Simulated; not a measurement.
# Zn5Y, PBE: a self-consistent calculation at fixed positions

Program: an electronic-structure code (development build), plane waves with its own PAW datasets. The cell is strained, with displaced atoms. It was generated, and needn't be a real material.

## Input

Lengths are in Å, energies in eV and positions fractional. Keys for the starting density, mixing and convergence are left out.

```yaml
crystal:
  lattice:
    - [2.673234, 4.55956, -0.023544]
    - [-2.63207, 4.535794, 0.077697]
    - [-0.085562, 0.026423, 4.362206]
  atoms:
    - { symbol: Zn, position: [0.561695, 0.487099, 0.549015] }
    - { symbol: Zn, position: [0.554855, 0.93417, 0.471643] }
    - { symbol: Zn, position: [0.922083, 0.481406, 0.473114] }
    - { symbol: Zn, position: [0.266703, 0.343597, 0.914643] }
    - { symbol: Zn, position: [0.721607, 0.660013, 0.035252] }
    - { symbol: "Y", position: [0.005332, 0.929774, 0.969881] }
kpoints:
  mp_grid: { grid: [4, 4, 4], shift: [0.0, 0.0, 0.5] }
magnetization:
  spin_polarized: false
scf:
  occupations: { method: cold, width: 0.2601 }
  lower_state_search: "off"
hamiltonian:
  pseudopotentials: { kind: paw }
  xc: pbe
basis:
  ecutwfc: 420
```

## Result

- Free energy: -20441.3068 eV per cell, -3406.8845 eV per atom (its zero depends on the PAW datasets)
- Energy extrapolated to zero smearing: -20441.3079 eV per cell
- Valence electrons: 71
- k-points at the start of the run: 32
- Spin: not polarised

Electrons near each atom are the smooth valence density's integral over a sphere (radii in Å: Zn 1.40, Y 1.40). The spheres may overlap, only waves up to 11 Å⁻¹ are summed, and the values aren't ionic charges.

| Atom | Electrons |
|---|---|
| Zn 1 | 11.85 |
| Zn 2 | 11.57 |
| Zn 3 | 12.21 |
| Zn 4 | 11.38 |
| Zn 5 | 11.82 |
| Y 6 | 8.91 |

Long-wave Fourier components of the smooth valence density, as its integral over the cell times exp(-iG·r), in electrons:

| h k l | d, Å | Re | Im |
|---|---|---|---|
| 1 0 0 | 4.599 | -5.18 | 11.7 |
| 0 1 0 | 4.562 | -15.0 | 5.46 |
| 1 1 0 | 4.547 | -17.0 | -6.82 |
| 0 0 1 | 4.359 | -3.62 | 3.88 |
| 0 1 1 | 3.216 | 10.8 | -1.53 |
| 1 0 -1 | 3.208 | 4.79 | -8.06 |
| 1 1 1 | 3.166 | -4.09 | 13.5 |
| 1 1 -1 | 3.128 | 5.25 | 4.98 |
| 1 0 1 | 3.122 | 17.7 | -10.7 |
| 0 1 -1 | 3.091 | -0.49 | 4.52 |
| 1 -1 0 | 2.651 | 12.1 | -2.34 |
| 2 1 0 | 2.642 | 13.9 | -1.72 |
| 1 2 0 | 2.621 | 9.13 | 6.65 |
| 1 -1 -1 | 2.305 | 21.1 | -6.87 |

This state isn't known to be the ground state.
